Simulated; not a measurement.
# Co4Tb2, PBE: a self-consistent calculation at fixed positions

Program: an electronic-structure code (development build), plane waves with its own PAW datasets. The cell matches entry 1525492 of the Crystallography Open Database, at 0.993 times its volume per atom.

## Input

Lengths are in Å, energies in eV and positions fractional. Keys for the starting density, mixing and convergence are left out.

```yaml
crystal:
  lattice:
    - [2.53903285, 1.46591486, 4.16354498]
    - [-2.53903285, 1.46591486, 4.16354498]
    - [0.0, -2.93181974, 4.16354498]
  atoms:
    - { symbol: Co, position: [0.5, 0.5, 0.0] }
    - { symbol: Co, position: [0.0, 0.5, 0.5] }
    - { symbol: Co, position: [0.5, 0.0, 0.5] }
    - { symbol: Co, position: [0.5, 0.5, 0.5] }
    - { symbol: Tb, position: [0.125, 0.125, 0.125] }
    - { symbol: Tb, position: [0.875, 0.875, 0.875] }
kpoints:
  mp_grid: { grid: [4, 4, 4], shift: [0.5, 0.5, 0.5] }
magnetization:
  spin_polarized: true
scf:
  occupations: { method: fermi_dirac }
hamiltonian:
  pseudopotentials: { kind: paw }
  xc: pbe
basis:
  ecutwfc: 420
```

## Result

- Free energy: -40393.4086 eV per cell, -6732.2348 eV per atom (its zero depends on the PAW datasets)
- Energy extrapolated to zero smearing: -40393.1592 eV per cell
- Valence electrons: 106
- k-points at the start of the run: 10
- Spin: collinear
- Total spin moment of the cell: about 15.7 μB

Electrons near each atom are the smooth valence density's integral over a sphere (radii in Å: Co 1.39, Tb 1.40). The spheres may overlap, only waves up to 11 Å⁻¹ are summed, and the values aren't ionic charges. The spin moments are the program's own, from other spheres that don't overlap.

| Atom | Electrons | Spin moment, μB |
|---|---|---|
| Co 1 | 16.75 | 1.16 |
| Co 2 | 16.75 | 1.16 |
| Co 3 | 16.75 | 1.16 |
| Co 4 | 16.75 | 1.14 |
| Tb 5 | 16.92 | 5.78 |
| Tb 6 | 16.92 | 5.78 |

Long-wave Fourier components of the smooth valence density, as its integral over the cell times exp(-iG·r), in electrons:

| h k l | d, Å | Re | Im |
|---|---|---|---|
| 1 1 1 | 4.163 | 8.73 | 0.00 |
| 0 0 1 | 4.148 | -8.74 | 0.00 |
| 0 1 0 | 4.148 | -8.74 | 0.00 |
| 1 0 0 | 4.148 | -8.74 | 0.00 |
| 1 1 2 | 2.546 | -19.9 | 0.00 |
| 1 2 1 | 2.546 | -19.9 | 0.00 |
| 2 1 1 | 2.546 | -19.9 | 0.00 |
| 0 1 -1 | 2.539 | 19.8 | 0.00 |
| 1 0 -1 | 2.539 | 19.8 | 0.00 |
| 1 -1 0 | 2.539 | 19.8 | 0.00 |
| 1 2 2 | 2.172 | -32.3 | 0.00 |
| 2 1 2 | 2.172 | -32.3 | 0.00 |
| 2 2 1 | 2.172 | -32.3 | 0.00 |
| 0 1 2 | 2.168 | -32.3 | 0.00 |

This state isn't known to be the ground state. An open f shell has many self-consistent states, and a run often ends in a higher one.
